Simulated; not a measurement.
# Pb2, a composed functional: a self-consistent calculation at fixed positions

Program: an electronic-structure code (development build), plane waves with its own PAW datasets. The cell is a known structure type with other elements put in, then strained and with its atoms displaced. It was generated, and needn't be a real material.

## Input

Lengths are in Å, energies in eV and positions fractional. Keys for the starting density, mixing and convergence are left out.

```yaml
crystal:
  lattice:
    - [3.807948, 0.007244, 0.066345]
    - [-1.8977, 3.216745, -0.075418]
    - [0.105513, -0.077579, 5.911972]
  atoms:
    - { symbol: Pb, position: [0.410623, 0.749168, 0.260037] }
    - { symbol: Pb, position: [0.644011, 0.336345, 0.767221] }
kpoints:
  mp_grid: { grid: [6, 6, 3], shift: [0.0, 0.5, 0.5] }
magnetization:
  spin_polarized: false
scf:
  occupations: { method: fermi_dirac }
  lower_state_search: "off"
hamiltonian:
  pseudopotentials: { kind: paw }
  xc:
    exchange: { pbe: { weight: 1.0, kappa: 0.646, mu: 0.2404 } }
    correlation: pbesol
basis:
  ecutwfc: 420
```

## Result

- Free energy: -23899.0785 eV per cell, -11949.5393 eV per atom (its zero depends on the PAW datasets)
- Energy extrapolated to zero smearing: -23899.0567 eV per cell
- Valence electrons: 28
- k-points at the start of the run: 54
- Spin: not polarised

Electrons near each atom are the smooth valence density's integral over a sphere (radii in Å: Pb 1.40). The spheres may overlap, only waves up to 11 Å⁻¹ are summed, and the values aren't ionic charges.

| Atom | Electrons |
|---|---|
| Pb 1 | 11.90 |
| Pb 2 | 11.90 |

Long-wave Fourier components of the smooth valence density, as its integral over the cell times exp(-iG·r), in electrons:

| h k l | d, Å | Re | Im |
|---|---|---|---|
| 0 0 1 | 5.908 | 0.52 | -0.04 |
| 1 0 0 | 3.283 | -11.9 | 2.06 |
| 1 -1 0 | 3.270 | -7.13 | -0.69 |
| 0 1 0 | 3.220 | -4.15 | 1.14 |
| 0 0 2 | 2.954 | -14.4 | 2.49 |
| 1 -1 1 | 2.916 | 12.8 | 0.15 |
| 1 0 1 | 2.891 | -9.49 | 2.50 |
| 0 1 -1 | 2.859 | -13.5 | 2.49 |
| 1 0 -1 | 2.849 | 9.14 | -0.79 |
| 1 -1 -1 | 2.809 | -12.3 | -2.28 |
| 0 1 1 | 2.796 | 12.3 | -4.57 |
| 1 -1 2 | 2.241 | 4.97 | -0.37 |
| 1 0 2 | 2.215 | 6.77 | -2.42 |
| 0 1 -2 | 2.206 | 2.29 | -0.22 |

This state isn't known to be the ground state.
